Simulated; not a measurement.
# Co2TaGa, r2SCAN0: a self-consistent calculation at fixed positions

Program: an electronic-structure code (development build), plane waves with its own PAW datasets. The cell matches entry 1524886 of the Crystallography Open Database, at 0.989 times its volume per atom.

## Input

Lengths are in Å, energies in eV and positions fractional. Keys for the starting density, mixing and convergence are left out.

```yaml
crystal:
  lattice:
    - [0.0, 2.950486, 2.950486]
    - [2.950486, 0.0, 2.950486]
    - [2.950486, 2.950486, 0.0]
  atoms:
    - { symbol: Co, position: [0.25, 0.25, 0.25] }
    - { symbol: Co, position: [0.75, 0.75, 0.75] }
    - { symbol: Ta, position: [0.5, 0.5, 0.5] }
    - { symbol: Ga, position: [0.0, 0.0, 0.0] }
kpoints:
  mp_grid: { grid: [3, 3, 3], shift: [0, 0, 0] }
magnetization:
  spin_polarized: false
scf:
  occupations: { method: fermi_dirac }
hamiltonian:
  pseudopotentials: { kind: paw }
  xc: r2scan0
basis:
  ecutwfc: 500
```

## Result

The hybrid ran on the mesh above. Its free energy and density were then corrected to a 5×5×5 mesh, by adding the change that an r2SCAN run showed between the two meshes.

- Free energy: -23985.6501 eV per cell, -5996.4125 eV per atom (its zero depends on the PAW datasets)
- Valence electrons: 60
- k-points at the start of the run: 4
- Spin: not polarised

Electrons near each atom are the smooth valence density's integral over a sphere (radii in Å: Co 1.39, Ta 1.40, Ga 1.40). The spheres may overlap, only waves up to 11 Å⁻¹ are summed, and the values aren't ionic charges.

| Atom | Electrons |
|---|---|
| Co 1 | 17.28 |
| Co 2 | 17.28 |
| Ta 3 | 11.46 |
| Ga 4 | 12.58 |

Long-wave Fourier components of the smooth valence density, as the integral over the cell of the density times exp(-iG·r), in electrons:

| h k l | d, Å | Re | Im |
|---|---|---|---|
| 0 0 1 | 3.407 | 2.27 | 0.00 |
| 0 1 0 | 3.407 | 2.27 | 0.00 |
| 1 0 0 | 3.407 | 2.27 | 0.00 |
| 1 1 1 | 3.407 | 2.27 | 0.00 |
| 0 1 1 | 2.950 | -9.83 | 0.00 |
| 1 0 1 | 2.950 | -9.83 | 0.00 |
| 1 1 0 | 2.950 | -9.83 | 0.00 |
| 0 1 -1 | 2.086 | 30.7 | 0.00 |
| 1 0 -1 | 2.086 | 30.7 | 0.00 |
| 1 1 2 | 2.086 | 30.7 | 0.00 |
| 1 2 1 | 2.086 | 30.7 | 0.00 |
| 1 -1 0 | 2.086 | 30.7 | 0.00 |
| 2 1 1 | 2.086 | 30.7 | 0.00 |
| 0 1 2 | 1.779 | 3.72 | 0.00 |

This state isn't known to be the ground state. Spin polarisation was switched off, and a magnetic state may lie much lower.
